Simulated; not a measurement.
# Mg8La4, PBE: a self-consistent calculation at fixed positions

Program: an electronic-structure code (development build), plane waves with its own PAW datasets. The cell is a known structure type with other elements put in, at an estimated volume. It was generated, and needn't be a real material.

## Input

Lengths are in Å, energies in eV and positions fractional. Keys for the starting density, mixing and convergence are left out.

```yaml
crystal:
  lattice:
    - [3.120341, 5.404587, 0.0]
    - [-3.120341, 5.404587, 0.0]
    - [0.0, 0.0, 10.089104]
  atoms:
    - { symbol: Mg, position: [0.833, 0.833, 0.25] }
    - { symbol: Mg, position: [0.167, 0.666, 0.75] }
    - { symbol: Mg, position: [0.334, 0.833, 0.25] }
    - { symbol: Mg, position: [0.167, 0.167, 0.75] }
    - { symbol: Mg, position: [0.833, 0.334, 0.25] }
    - { symbol: Mg, position: [0.666, 0.167, 0.75] }
    - { symbol: Mg, position: [0.0, 0.0, 0.0] }
    - { symbol: Mg, position: [0.0, 0.0, 0.5] }
    - { symbol: La, position: [0.3333, 0.3334, 0.063] }
    - { symbol: La, position: [0.6666, 0.6667, 0.563] }
    - { symbol: La, position: [0.3333, 0.3334, 0.437] }
    - { symbol: La, position: [0.6667, 0.6667, 0.937] }
kpoints:
  mp_grid: { grid: [4, 4, 2], shift: [0.0, 0.0, 0.5] }
magnetization:
  spin_polarized: false
scf:
  occupations: { method: fermi_dirac }
  lower_state_search: "off"
hamiltonian:
  pseudopotentials: { kind: paw }
  xc: pbe
basis:
  ecutwfc: 420
```

## Result

- Free energy: -40392.3730 eV per cell, -3366.0311 eV per atom (its zero depends on the PAW datasets)
- Energy extrapolated to zero smearing: -40392.1316 eV per cell
- Valence electrons: 124
- k-points at the start of the run: 10
- Spin: not polarised

Electrons near each atom are the smooth valence density's integral over a sphere (radii in Å: Mg 1.40, La 1.40). The spheres may overlap, only waves up to 11 Å⁻¹ are summed, and the values aren't ionic charges.

| Atom | Electrons |
|---|---|
| Mg 1 | 8.92 |
| Mg 2 | 8.92 |
| Mg 3 | 8.92 |
| Mg 4 | 8.92 |
| Mg 5 | 8.92 |
| Mg 6 | 8.92 |
| Mg 7 | 8.92 |
| Mg 8 | 8.92 |
| La 9 | 8.19 |
| La 10 | 8.19 |
| La 11 | 8.19 |
| La 12 | 8.19 |

Long-wave Fourier components of the smooth valence density, as its integral over the cell times exp(-iG·r), in electrons:

| h k l | d, Å | Re | Im |
|---|---|---|---|
| 0 1 0 | 5.405 | 10.7 | 0.00 |
| 1 1 0 | 5.405 | 10.7 | 0.00 |
| 1 0 0 | 5.405 | 10.7 | 0.00 |
| 0 0 2 | 5.045 | -13.8 | 0.00 |
| 0 1 1 | 4.764 | 5.35 | 0.00 |
| 0 1 -1 | 4.764 | -5.35 | 0.00 |
| 1 1 1 | 4.764 | -5.35 | 0.00 |
| 1 1 -1 | 4.764 | 5.34 | 0.00 |
| 1 0 1 | 4.764 | 5.35 | 0.00 |
| 1 0 -1 | 4.764 | -5.34 | 0.00 |
| 0 1 2 | 3.688 | 0.42 | 0.00 |
| 0 1 -2 | 3.688 | 0.42 | 0.00 |
| 1 1 2 | 3.688 | 0.42 | 0.00 |
| 1 1 -2 | 3.688 | 0.42 | 0.00 |

This state isn't known to be the ground state.
